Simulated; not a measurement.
# S12Pd2Ta4, PBE: a self-consistent calculation at fixed positions

Program: an electronic-structure code (development build), plane waves with its own PAW datasets. The cell is disordered. It was generated, and needn't be a real material.

## Input

Lengths are in Å, energies in eV and positions fractional. Keys for the starting density, mixing and convergence are left out.

```yaml
crystal:
  lattice:
    - [7.499625, 0.053442, -1.076524]
    - [-0.271718, 7.035273, -0.493282]
    - [0.214192, 1.095113, 6.639741]
  atoms:
    - { symbol: S, position: [0.029123, 0.286305, 0.050024] }
    - { symbol: S, position: [0.45649, 0.236238, 0.337217] }
    - { symbol: S, position: [0.856011, 0.247415, 0.734805] }
    - { symbol: S, position: [0.977835, 0.739893, 0.225177] }
    - { symbol: Pd, position: [0.381247, 0.433067, 0.984792] }
    - { symbol: Pd, position: [0.751499, 0.053131, 0.056301] }
    - { symbol: S, position: [0.51759, 0.779133, 0.057522] }
    - { symbol: S, position: [0.204351, 0.749278, 0.020633] }
    - { symbol: S, position: [0.168661, 0.37278, 0.36338] }
    - { symbol: S, position: [0.117217, 0.036096, 0.322355] }
    - { symbol: Ta, position: [0.774283, 0.579434, 0.897323] }
    - { symbol: Ta, position: [0.733866, 0.496532, 0.400109] }
    - { symbol: Ta, position: [0.137013, 0.664106, 0.624401] }
    - { symbol: Ta, position: [0.7821, 0.927443, 0.531763] }
    - { symbol: S, position: [0.169316, 0.263345, 0.71297] }
    - { symbol: S, position: [0.377374, 0.629236, 0.332179] }
    - { symbol: S, position: [0.404614, 0.922849, 0.482511] }
    - { symbol: S, position: [0.345268, 0.989186, 0.81089] }
kpoints:
  mp_grid: { grid: [3, 3, 3], shift: [0.0, 0.5, 0.0] }
magnetization:
  spin_polarized: false
scf:
  occupations: { method: fermi_dirac }
  lower_state_search: "off"
hamiltonian:
  pseudopotentials: { kind: paw }
  xc: pbe
basis:
  ecutwfc: 420
```

## Result

- Free energy: -64484.7712 eV per cell, -3582.4873 eV per atom (its zero depends on the PAW datasets)
- Energy extrapolated to zero smearing: -64484.5057 eV per cell
- Valence electrons: 160
- k-points at the start of the run: 14
- Spin: not polarised

Electrons near each atom are the smooth valence density's integral over a sphere (radii in Å: S 1.32, Pd 1.40, Ta 1.40). The spheres may overlap, only waves up to 11 Å⁻¹ are summed, and the values aren't ionic charges.

| Atom | Electrons |
|---|---|
| S 1 | 5.28 |
| S 2 | 5.23 |
| S 3 | 5.32 |
| S 4 | 5.33 |
| Pd 5 | 17.09 |
| Pd 6 | 17.02 |
| S 7 | 5.34 |
| S 8 | 5.38 |
| S 9 | 5.36 |
| S 10 | 5.25 |
| Ta 11 | 10.67 |
| Ta 12 | 10.71 |
| Ta 13 | 10.77 |
| Ta 14 | 10.66 |
| S 15 | 5.28 |
| S 16 | 5.40 |
| S 17 | 5.32 |
| S 18 | 5.25 |

Long-wave Fourier components of the smooth valence density, as its integral over the cell times exp(-iG·r), in electrons:

| h k l | d, Å | Re | Im |
|---|---|---|---|
| 1 0 0 | 7.532 | 0.91 | 5.09 |
| 0 1 0 | 7.027 | -9.13 | 4.11 |
| 0 0 1 | 6.667 | 12.8 | -5.86 |
| 1 0 -1 | 5.277 | -14.4 | -2.95 |
| 1 -1 0 | 5.168 | 4.75 | 12.9 |
| 1 1 0 | 5.109 | 3.51 | 16.4 |
| 0 1 1 | 5.070 | -6.72 | -12.7 |
| 1 0 1 | 4.748 | -6.88 | 8.35 |
| 0 1 -1 | 4.632 | -3.44 | -6.18 |
| 1 -1 -1 | 4.391 | 5.89 | 21.7 |
| 1 1 -1 | 4.068 | 4.30 | 15.0 |
| 1 1 1 | 4.043 | 11.6 | 3.96 |
| 1 -1 1 | 3.834 | 9.24 | 8.26 |
| 2 0 0 | 3.766 | -30.5 | 12.5 |

This state isn't known to be the ground state.
